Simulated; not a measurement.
# KO4Cl, r2SCAN: a self-consistent calculation at fixed positions

Program: an electronic-structure code (development build), plane waves with its own PAW datasets. The cell is a crystal's, with a point defect. It was generated, and needn't be a real material.

## Input

Lengths are in Å, energies in eV and positions fractional. Keys for the starting density, mixing and convergence are left out.

```yaml
crystal:
  lattice:
    - [-0.011315, 3.799678, 3.71804]
    - [3.692187, 0.024314, 3.682411]
    - [3.735935, 3.807797, -0.019434]
  atoms:
    - { symbol: K, position: [0.483981, 0.531342, 0.470713] }
    - { symbol: O, position: [0.027401, 0.022305, 0.993128] }
    - { symbol: O, position: [0.131381, 0.102315, 0.129139] }
    - { symbol: Cl, position: [0.652013, 0.156293, 0.082492] }
    - { symbol: O, position: [0.14882, 0.106883, 0.616511] }
    - { symbol: O, position: [0.121453, 0.629407, 0.163396] }
kpoints:
  mp_grid: { grid: [4, 4, 4], shift: [0.0, 0.0, 0.0] }
magnetization:
  spin_polarized: false
scf:
  occupations: { method: fermi_dirac, width: 0.0484 }
  lower_state_search: "off"
hamiltonian:
  pseudopotentials: { kind: paw }
  xc: r2scan
total_charge: -1
basis:
  ecutwfc: 500
```

## Result

- Free energy: -4883.5356 eV per cell, -813.9226 eV per atom (its zero depends on the PAW datasets)
- Energy extrapolated to zero smearing: -4883.5276 eV per cell
- Valence electrons: 41
- k-points at the start of the run: 36
- Spin: not polarised

Electrons near each atom are the smooth valence density's integral over a sphere (radii in Å: K 1.40, O 0.95, Cl 1.28). The spheres may overlap, only waves up to 11 Å⁻¹ are summed, and the values aren't ionic charges.

| Atom | Electrons |
|---|---|
| K 1 | 7.85 |
| O 2 | 5.86 |
| O 3 | 5.71 |
| Cl 4 | 6.67 |
| O 5 | 5.47 |
| O 6 | 5.45 |

Long-wave Fourier components of the smooth valence density, as its integral over the cell times exp(-iG·r), in electrons:

| h k l | d, Å | Re | Im |
|---|---|---|---|
| 0 0 1 | 4.346 | 5.11 | -8.25 |
| 1 0 0 | 4.334 | 5.98 | -9.25 |
| 1 1 1 | 4.315 | 6.84 | 3.87 |
| 0 1 0 | 4.278 | 5.78 | -6.04 |
| 1 0 1 | 3.791 | 8.97 | 0.64 |
| 0 1 1 | 3.719 | 11.9 | 0.00 |
| 1 1 0 | 3.710 | 12.2 | -2.77 |
| 1 1 2 | 2.667 | 5.88 | -1.47 |
| 2 1 1 | 2.657 | 8.57 | -1.46 |
| 1 0 -1 | 2.646 | 9.16 | 1.86 |
| 0 1 -1 | 2.646 | 5.96 | -4.06 |
| 1 -1 0 | 2.644 | 8.59 | -0.86 |
| 1 2 1 | 2.607 | 6.28 | -1.93 |
| 1 0 2 | 2.284 | -7.85 | -5.96 |

This state isn't known to be the ground state.
